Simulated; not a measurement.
# N2Ru2, PBE with spin-orbit coupling: a self-consistent calculation at fixed positions

Program: an electronic-structure code (development build), plane waves with its own PAW datasets. The cell is a known structure type with other elements put in, at an estimated volume. It was generated, and needn't be a real material.

## Input

Lengths are in Å, energies in eV and positions fractional. Keys for the starting density, mixing and convergence are left out.

```yaml
crystal:
  lattice:
    - [3.031184, 0.0, 0.0]
    - [0.0, 3.031184, 0.0]
    - [0.0, 0.0, 5.329665]
  atoms:
    - { symbol: "N", position: [0.0, 0.0, 0.25] }
    - { symbol: "N", position: [0.0, 0.0, 0.75] }
    - { symbol: Ru, position: [0.5, 0.0, 0.0], spin: 2, spin_axis: [0.0, 0.0, 1.0] }
    - { symbol: Ru, position: [0.0, 0.5, 0.5], spin: -2, spin_axis: [0.0, 0.0, 1.0] }
kpoints:
  mp_grid: { grid: [6, 6, 4], shift: [0.0, 0.0, 0.5] }
magnetization:
  noncollinear: true
  spin_orbit: true
scf:
  occupations: { method: methfessel_paxton, width: 0.0792 }
hamiltonian:
  pseudopotentials: { kind: paw_fr }
  xc: pbe
basis:
  ecutwfc: 420
```

## Result

- Free energy: -12525.6227 eV per cell, -3131.4057 eV per atom (its zero depends on the PAW datasets)
- Energy extrapolated to zero smearing: -12525.6230 eV per cell
- Valence electrons: 42
- k-points at the start of the run: 20
- Spin: spinor wavefunctions
- Total spin moment of the cell: about (0.0, 0.0, 0.0) μB

Electrons near each atom are the smooth valence density's integral over a sphere (radii in Å: N 1.02, Ru 1.40). The spheres may overlap, only waves up to 11 Å⁻¹ are summed, and the values aren't ionic charges. The spin moments are the program's own, under a smooth weight round each atom that overlaps its neighbours', so an atom can show some of a neighbour's spin and they needn't add up to the total.

| Atom | Electrons | Spin moment (x, y, z), μB |
|---|---|---|
| N 1 | 4.98 | 0.00, 0.00, 0.00 |
| N 2 | 4.98 | 0.00, 0.00, 0.00 |
| Ru 3 | 15.42 | 0.00, 0.00, 0.24 |
| Ru 4 | 15.42 | 0.00, 0.00, -0.24 |

Long-wave Fourier components of the smooth valence density, as its integral over the cell times exp(-iG·r), in electrons:

| h k l | d, Å | Re | Im |
|---|---|---|---|
| 0 1 0 | 3.031 | 6.70 | 0.00 |
| 1 0 0 | 3.031 | 6.70 | 0.00 |
| 0 0 2 | 2.665 | 11.0 | 0.00 |
| 0 1 1 | 2.635 | 16.8 | 0.00 |
| 0 1 -1 | 2.635 | 16.8 | 0.00 |
| 1 0 1 | 2.635 | -16.8 | 0.00 |
| 1 0 -1 | 2.635 | -16.8 | 0.00 |
| 1 1 0 | 2.143 | -8.36 | 0.00 |
| 1 -1 0 | 2.143 | -8.36 | 0.00 |
| 0 1 2 | 2.001 | -4.07 | 0.00 |
| 0 1 -2 | 2.001 | -4.07 | 0.00 |
| 1 0 2 | 2.001 | -4.07 | 0.00 |
| 1 0 -2 | 2.001 | -4.07 | 0.00 |
| 1 1 2 | 1.670 | -11.0 | 0.00 |

This state isn't known to be the ground state.
